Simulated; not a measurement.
# AsYbPd, PBE with spin-orbit coupling: a self-consistent calculation at fixed positions

Program: an electronic-structure code (development build), plane waves with its own PAW datasets. The cell is a known structure type with other elements put in, then strained and with its atoms displaced. It was generated, and needn't be a real material.

## Input

Lengths are in Å, energies in eV and positions fractional. Keys for the starting density, mixing and convergence are left out.

```yaml
crystal:
  lattice:
    - [0.061861, 3.135984, 3.104541]
    - [3.20644, -0.007003, 3.173405]
    - [3.204247, 3.202655, -0.00481]
  atoms:
    - { symbol: As, position: [0.43612, 0.581237, 0.461762] }
    - { symbol: Yb, position: [0.064539, 0.982917, 0.977091], spin: 1, spin_axis: [0.70728, 0.70693, -0.00106] }
    - { symbol: Pd, position: [0.257237, 0.253813, 0.233361], spin: -1, spin_axis: [0.70728, 0.70693, -0.00106] }
kpoints:
  mp_grid: { grid: [5, 5, 5], shift: [0.0, 0.5, 0.5] }
magnetization:
  noncollinear: true
  spin_orbit: true
scf:
  occupations: { method: fermi_dirac }
hamiltonian:
  pseudopotentials: { kind: paw_fr }
  xc: pbe
basis:
  ecutwfc: 420
```

## Result

- Free energy: -25644.3425 eV per cell, -8548.1142 eV per atom (its zero depends on the PAW datasets)
- Energy extrapolated to zero smearing: -25644.2416 eV per cell
- Valence electrons: 57
- k-points at the start of the run: 125
- Spin: spinor wavefunctions, with every site's spin moment under 0.01 μB

Electrons near each atom are the smooth valence density's integral over a sphere (radii in Å: As 1.40, Yb 1.40, Pd 1.40). The spheres may overlap, only waves up to 11 Å⁻¹ are summed, and the values aren't ionic charges.

| Atom | Electrons |
|---|---|
| As 1 | 14.15 |
| Yb 2 | 22.17 |
| Pd 3 | 17.51 |

Long-wave Fourier components of the smooth valence density, as its integral over the cell times exp(-iG·r), in electrons:

| h k l | d, Å | Re | Im |
|---|---|---|---|
| 0 1 0 | 3.682 | 7.91 | -5.90 |
| 0 0 1 | 3.678 | 8.42 | -13.4 |
| 1 1 1 | 3.671 | 6.28 | 9.09 |
| 1 0 0 | 3.576 | 5.66 | -24.7 |
| 0 1 1 | 3.174 | 14.3 | 0.44 |
| 1 0 1 | 3.172 | 12.5 | 1.15 |
| 1 1 0 | 3.140 | 14.3 | -5.24 |
| 1 1 2 | 2.265 | 29.5 | 3.99 |
| 0 1 -1 | 2.258 | 27.8 | -7.03 |
| 1 2 1 | 2.256 | 29.4 | -3.46 |
| 1 -1 0 | 2.222 | 24.8 | -0.44 |
| 1 0 -1 | 2.209 | 27.3 | -6.86 |
| 2 1 1 | 2.206 | 26.3 | -3.06 |
| 1 0 2 | 1.930 | 5.85 | 0.26 |

This state isn't known to be the ground state.
